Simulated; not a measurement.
# Be4C2, r2SCAN: a self-consistent calculation at fixed positions

Program: an electronic-structure code (development build), plane waves with its own PAW datasets. The cell is a known structure type with other elements put in, at an estimated volume, with no exact symmetry. It was generated, and needn't be a real material.

## Input

Lengths are in Å, energies in eV and positions fractional. Keys for the starting density, mixing and convergence are left out.

```yaml
crystal:
  lattice:
    - [-4.39928812, 2.11714893, 2.11990955]
    - [2.21619359, 0.0099677, 2.14304091]
    - [2.24255223, 2.21935521, -0.01638993]
  atoms:
    - { symbol: Be, position: [0.133562, 0.401299, 0.373968] }
    - { symbol: Be, position: [0.622244, 0.896827, 0.852509] }
    - { symbol: Be, position: [0.374382, 0.124047, 0.106799] }
    - { symbol: Be, position: [0.862452, 0.61318, 0.650076] }
    - { symbol: C, position: [0.997538, 0.011365, 0.990637] }
    - { symbol: C, position: [0.511165, 0.532413, 0.486669] }
kpoints:
  mp_grid: { grid: [4, 7, 7], shift: [0.5, 0.0, 0.5] }
magnetization:
  spin_polarized: false
scf:
  occupations: { method: methfessel_paxton, width: 0.0748 }
  lower_state_search: "off"
hamiltonian:
  pseudopotentials: { kind: paw }
  xc: r2scan
basis:
  ecutwfc: 500
```

## Result

- Free energy: -878.1340 eV per cell, -146.3557 eV per atom (its zero depends on the PAW datasets)
- Energy extrapolated to zero smearing: -878.1340 eV per cell
- Valence electrons: 16
- k-points at the start of the run: 98
- Spin: not polarised

Electrons near each atom are the smooth valence density's integral over a sphere (radii in Å: Be 1.31, C 1.06). The spheres may overlap, only waves up to 11 Å⁻¹ are summed, and the values aren't ionic charges.

| Atom | Electrons |
|---|---|
| Be 1 | 2.97 |
| Be 2 | 3.14 |
| Be 3 | 3.01 |
| Be 4 | 3.17 |
| C 5 | 4.15 |
| C 6 | 4.21 |

Long-wave Fourier components of the smooth valence density, as the integral over the cell of the density times exp(-iG·r), in electrons:

| h k l | d, Å | Re | Im |
|---|---|---|---|
| 1 0 0 | 4.965 | -0.10 | 0.30 |
| 1 -1 -1 | 2.675 | -0.06 | -0.19 |
| 0 0 1 | 2.669 | 0.03 | 0.10 |
| 0 1 0 | 2.603 | 0.01 | 0.28 |
| 1 0 -1 | 2.553 | 4.30 | -0.41 |
| 0 1 1 | 2.527 | 4.18 | -0.28 |
| 1 -1 0 | 2.514 | 3.93 | 0.45 |
| 2 0 0 | 2.483 | 3.85 | -0.24 |
| 2 -1 -1 | 2.214 | 2.43 | -0.02 |
| 1 0 1 | 2.191 | 2.40 | 0.11 |
| 1 1 0 | 2.141 | 2.27 | -0.49 |
| 2 0 -1 | 2.010 | 0.05 | 0.31 |
| 2 -1 0 | 2.000 | -0.02 | 0.04 |
| 1 1 1 | 1.982 | -0.01 | 0.23 |

This state isn't known to be the ground state.
